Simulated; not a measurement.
# Ba2HfTeO5, r2SCAN with spin-orbit coupling: a self-consistent calculation at fixed positions

Program: an electronic-structure code (development build), plane waves with its own PAW datasets. The cell is a crystal's, with a point defect. It was generated, and needn't be a real material.

## Input

Lengths are in Å, energies in eV and positions fractional. Keys for the starting density, mixing and convergence are left out.

```yaml
crystal:
  lattice:
    - [-0.033189, 4.123816, 4.133523]
    - [4.132362, -0.032368, 4.132702]
    - [4.119862, 4.110496, -0.019869]
  atoms:
    - { symbol: Ba, position: [0.279072, 0.222481, 0.246684] }
    - { symbol: Ba, position: [0.720866, 0.726188, 0.792611] }
    - { symbol: Hf, position: [0.000925, 0.007288, 0.998295] }
    - { symbol: Te, position: [0.489758, 0.494895, 0.533752] }
    - { symbol: O, position: [0.752953, 0.250687, 0.257754] }
    - { symbol: O, position: [0.264566, 0.735156, 0.281428] }
    - { symbol: O, position: [0.254994, 0.745807, 0.718502] }
    - { symbol: O, position: [0.732275, 0.269802, 0.737271] }
    - { symbol: O, position: [0.257055, 0.290356, 0.732772] }
kpoints:
  mp_grid: { grid: [4, 4, 4], shift: [0.5, 0.0, 0.0] }
magnetization:
  noncollinear: true
  spin_orbit: true
scf:
  occupations: { method: fermi_dirac }
hamiltonian:
  pseudopotentials: { kind: paw_fr }
  xc: r2scan
basis:
  ecutwfc: 500
```

## Result

- Free energy: -37440.6841 eV per cell, -4160.0760 eV per atom (its zero depends on the PAW datasets)
- Energy extrapolated to zero smearing: -37440.6419 eV per cell
- Valence electrons: 92
- k-points at the start of the run: 32
- Spin: spinor wavefunctions, with every site's spin moment under 0.01 μB

Electrons near each atom are the smooth valence density's integral over a sphere (radii in Å: Ba 1.40, Hf 1.40, Te 1.40, O 0.95). The spheres may overlap, only waves up to 11 Å⁻¹ are summed, and the values aren't ionic charges.

| Atom | Electrons |
|---|---|
| Ba 1 | 7.42 |
| Ba 2 | 7.42 |
| Hf 3 | 24.02 |
| Te 4 | 15.52 |
| O 5 | 5.75 |
| O 6 | 5.78 |
| O 7 | 5.88 |
| O 8 | 5.87 |
| O 9 | 5.88 |

Long-wave Fourier components of the smooth valence density, as its integral over the cell times exp(-iG·r), in electrons:

| h k l | d, Å | Re | Im |
|---|---|---|---|
| 1 0 0 | 4.798 | 5.56 | -6.05 |
| 0 1 0 | 4.797 | 6.61 | -6.37 |
| 0 0 1 | 4.778 | 7.83 | 7.59 |
| 1 1 1 | 4.747 | 5.68 | -4.60 |
| 1 1 0 | 4.143 | 37.2 | -0.38 |
| 0 1 1 | 4.143 | 26.6 | -5.61 |
| 1 0 1 | 4.133 | 26.7 | 1.12 |
| 1 -1 0 | 2.942 | 19.4 | 0.98 |
| 1 0 -1 | 2.937 | 27.5 | 5.04 |
| 0 1 -1 | 2.933 | 28.0 | 3.58 |
| 1 2 1 | 2.922 | 28.2 | -0.46 |
| 2 1 1 | 2.919 | 28.0 | 0.71 |
| 1 1 2 | 2.910 | 19.5 | -4.38 |
| 1 -1 -1 | 2.507 | 10.0 | -5.41 |

A later search on this cell and these settings reached a state 4.4 meV per atom lower, so the state above isn't the ground state.
